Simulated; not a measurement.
# NaCO3, r2SCAN: a self-consistent calculation at fixed positions

Program: an electronic-structure code (development build), plane waves with its own PAW datasets. The cell is a known structure type with other elements put in, then strained and with its atoms displaced. It was generated, and needn't be a real material.

## Input

Lengths are in Å, energies in eV and positions fractional. Keys for the starting density, mixing and convergence are left out.

```yaml
crystal:
  lattice:
    - [3.534901, 0.075995, -0.039995]
    - [0.075995, 3.542471, -0.056592]
    - [-0.039995, -0.056592, 3.566086]
  atoms:
    - { symbol: Na, position: [0.902686, 0.956847, 0.991993] }
    - { symbol: C, position: [0.511216, 0.496502, 0.488367] }
    - { symbol: O, position: [0.528159, 0.474838, 0.000917] }
    - { symbol: O, position: [0.036611, 0.522475, 0.511386] }
    - { symbol: O, position: [0.52653, 0.994013, 0.487445] }
kpoints:
  mp_grid: { grid: [5, 5, 5], shift: [0.0, 0.5, 0.5] }
magnetization:
  spin_polarized: false
scf:
  occupations: { method: fermi_dirac, width: 0.0239 }
  lower_state_search: "off"
hamiltonian:
  pseudopotentials: { kind: paw }
  xc: r2scan
basis:
  ecutwfc: 500
```

## Result

- Free energy: -3435.5769 eV per cell, -687.1154 eV per atom (its zero depends on the PAW datasets)
- Energy extrapolated to zero smearing: -3435.5739 eV per cell
- Valence electrons: 31
- k-points at the start of the run: 63
- Spin: not polarised

Electrons near each atom are the smooth valence density's integral over a sphere (radii in Å: Na 1.40, C 1.06, O 0.95). The spheres may overlap, only waves up to 11 Å⁻¹ are summed, and the values aren't ionic charges.

| Atom | Electrons |
|---|---|
| Na 1 | 8.67 |
| C 2 | 3.39 |
| O 3 | 5.53 |
| O 4 | 5.52 |
| O 5 | 5.53 |

Long-wave Fourier components of the smooth valence density, as its integral over the cell times exp(-iG·r), in electrons:

| h k l | d, Å | Re | Im |
|---|---|---|---|
| 0 0 1 | 3.564 | 0.09 | 0.13 |
| 0 1 0 | 3.539 | -0.09 | 1.96 |
| 1 0 0 | 3.532 | -1.22 | 4.81 |
| 1 1 0 | 2.555 | 1.82 | 6.59 |
| 0 1 -1 | 2.551 | 3.68 | 0.53 |
| 1 0 -1 | 2.536 | 2.80 | 3.42 |
| 1 0 1 | 2.482 | 2.65 | 5.28 |
| 0 1 1 | 2.473 | 3.36 | 0.25 |
| 1 -1 0 | 2.448 | 3.23 | 1.76 |
| 1 1 -1 | 2.115 | 12.0 | 2.60 |
| 1 1 1 | 2.040 | 11.0 | 2.79 |
| 1 -1 1 | 2.024 | 12.7 | 0.20 |
| 1 -1 -1 | 2.012 | 12.8 | -0.15 |
| 0 0 2 | 1.782 | 12.9 | 0.60 |

This state isn't known to be the ground state.
